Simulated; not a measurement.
# Pd2B2Tb, r2SCAN: a self-consistent calculation at fixed positions

Program: an electronic-structure code (development build), plane waves with its own PAW datasets. The cell is a known structure type with other elements put in, at an estimated volume. It was generated, and needn't be a real material.

## Input

Lengths are in Å, energies in eV and positions fractional. Keys for the starting density, mixing and convergence are left out.

```yaml
crystal:
  lattice:
    - [0.0, 3.868217, 0.0]
    - [3.868217, 0.0, 0.0]
    - [1.934109, 1.934109, -4.527739]
  atoms:
    - { symbol: Pd, position: [0.75, 0.25, 0.5] }
    - { symbol: Pd, position: [0.25, 0.75, 0.5] }
    - { symbol: B, position: [0.375, 0.375, 0.25] }
    - { symbol: B, position: [0.625, 0.625, 0.75] }
    - { symbol: Tb, position: [0.0, 0.0, 0.0] }
kpoints:
  mp_grid: { grid: [5, 5, 4], shift: [0.5, 0.5, 0.0] }
magnetization:
  spin_polarized: false
scf:
  occupations: { method: gaussian, width: 0.2387 }
  lower_state_search: standard
hamiltonian:
  pseudopotentials: { kind: paw }
  xc: r2scan
basis:
  ecutwfc: 500
```

## Result

- Free energy: -24237.4746 eV per cell, -4847.4949 eV per atom (its zero depends on the PAW datasets)
- Energy extrapolated to zero smearing: -24237.4099 eV per cell
- Valence electrons: 61
- k-points at the start of the run: 51 (the crystal's symmetry wasn't imposed)
- Spin: not polarised

Electrons near each atom are the smooth valence density's integral over a sphere (radii in Å: Pd 1.40, B 1.15, Tb 1.40). The spheres may overlap, only waves up to 11 Å⁻¹ are summed, and the values aren't ionic charges.

| Atom | Electrons |
|---|---|
| Pd 1 | 17.75 |
| Pd 2 | 17.75 |
| B 3 | 2.72 |
| B 4 | 2.72 |
| Tb 5 | 16.87 |

Long-wave Fourier components of the smooth valence density, as its integral over the cell times exp(-iG·r), in electrons:

| h k l | d, Å | Re | Im |
|---|---|---|---|
| 0 0 1 | 4.528 | -14.6 | 0.00 |
| 0 1 1 | 3.557 | 10.6 | 0.00 |
| 1 0 1 | 3.557 | 10.6 | 0.00 |
| 0 1 0 | 3.557 | 10.6 | 0.00 |
| 1 0 0 | 3.557 | 10.6 | 0.00 |
| 1 -1 0 | 2.735 | -8.52 | 0.00 |
| 1 1 1 | 2.735 | -8.52 | 0.00 |
| 0 1 2 | 2.380 | 10.5 | 0.00 |
| 1 0 2 | 2.380 | 10.5 | 0.00 |
| 0 1 -1 | 2.380 | 10.5 | 0.00 |
| 1 0 -1 | 2.380 | 10.5 | 0.00 |
| 1 1 2 | 2.341 | 27.5 | 0.00 |
| 1 -1 1 | 2.341 | 27.5 | 0.00 |
| 1 -1 -1 | 2.341 | 27.5 | 0.00 |

This state isn't known to be the ground state.
